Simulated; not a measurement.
# Sm2As2, a composed functional: a self-consistent calculation at fixed positions

Program: an electronic-structure code (development build), plane waves with its own PAW datasets. The cell is strained, with displaced atoms. It was generated, and needn't be a real material.

## Input

Lengths are in Å, energies in eV and positions fractional. Keys for the starting density, mixing and convergence are left out.

```yaml
crystal:
  lattice:
    - [-3.125532, 5.897681, 3.030716]
    - [3.009425, -0.010771, 2.936151]
    - [3.007743, 2.894491, -0.009089]
  atoms:
    - { symbol: Sm, position: [0.967363, 0.998163, 0.967132] }
    - { symbol: Sm, position: [0.480063, 0.521357, 0.999814] }
    - { symbol: As, position: [0.239139, 0.723634, 0.486112] }
    - { symbol: As, position: [0.73938, 0.225089, 0.486181] }
kpoints:
  mp_grid: { grid: [3, 5, 5], shift: [0.0, 0.0, 0.5] }
magnetization:
  spin_polarized: false
scf:
  occupations: { method: fermi_dirac, width: 0.0432 }
  lower_state_search: standard
hamiltonian:
  pseudopotentials: { kind: paw }
  xc: { exchange: r2scan, correlation: pbesol }
basis:
  ecutwfc: 500
```

## Result

- Free energy: -26275.2237 eV per cell, -6568.8059 eV per atom (its zero depends on the PAW datasets)
- Energy extrapolated to zero smearing: -26275.1862 eV per cell
- Valence electrons: 62
- k-points at the start of the run: 38
- Spin: not polarised

Electrons near each atom are the smooth valence density's integral over a sphere (radii in Å: Sm 1.40, As 1.40). The spheres may overlap, only waves up to 11 Å⁻¹ are summed, and the values aren't ionic charges.

| Atom | Electrons |
|---|---|
| Sm 1 | 13.66 |
| Sm 2 | 13.66 |
| As 3 | 14.24 |
| As 4 | 14.34 |

Long-wave Fourier components of the smooth valence density, as its integral over the cell times exp(-iG·r), in electrons:

| h k l | d, Å | Re | Im |
|---|---|---|---|
| 1 0 0 | 6.987 | -0.16 | 1.09 |
| 0 1 1 | 3.607 | -0.04 | 3.58 |
| 0 1 0 | 3.554 | -0.01 | 1.42 |
| 1 0 1 | 3.517 | -0.78 | 2.70 |
| 2 0 0 | 3.494 | -3.50 | 3.41 |
| 1 -1 0 | 3.421 | -3.08 | 6.45 |
| 0 0 1 | 3.417 | -2.80 | 0.09 |
| 1 1 1 | 3.405 | -2.44 | -2.94 |
| 1 -1 -1 | 3.037 | 37.4 | -1.59 |
| 1 1 0 | 2.964 | 36.5 | 6.33 |
| 2 0 1 | 2.924 | 34.5 | 11.3 |
| 1 0 -1 | 2.759 | 0.06 | -1.03 |
| 2 -1 0 | 2.745 | 0.02 | 0.08 |
| 2 1 1 | 2.706 | -1.55 | 3.63 |

This state isn't known to be the ground state.
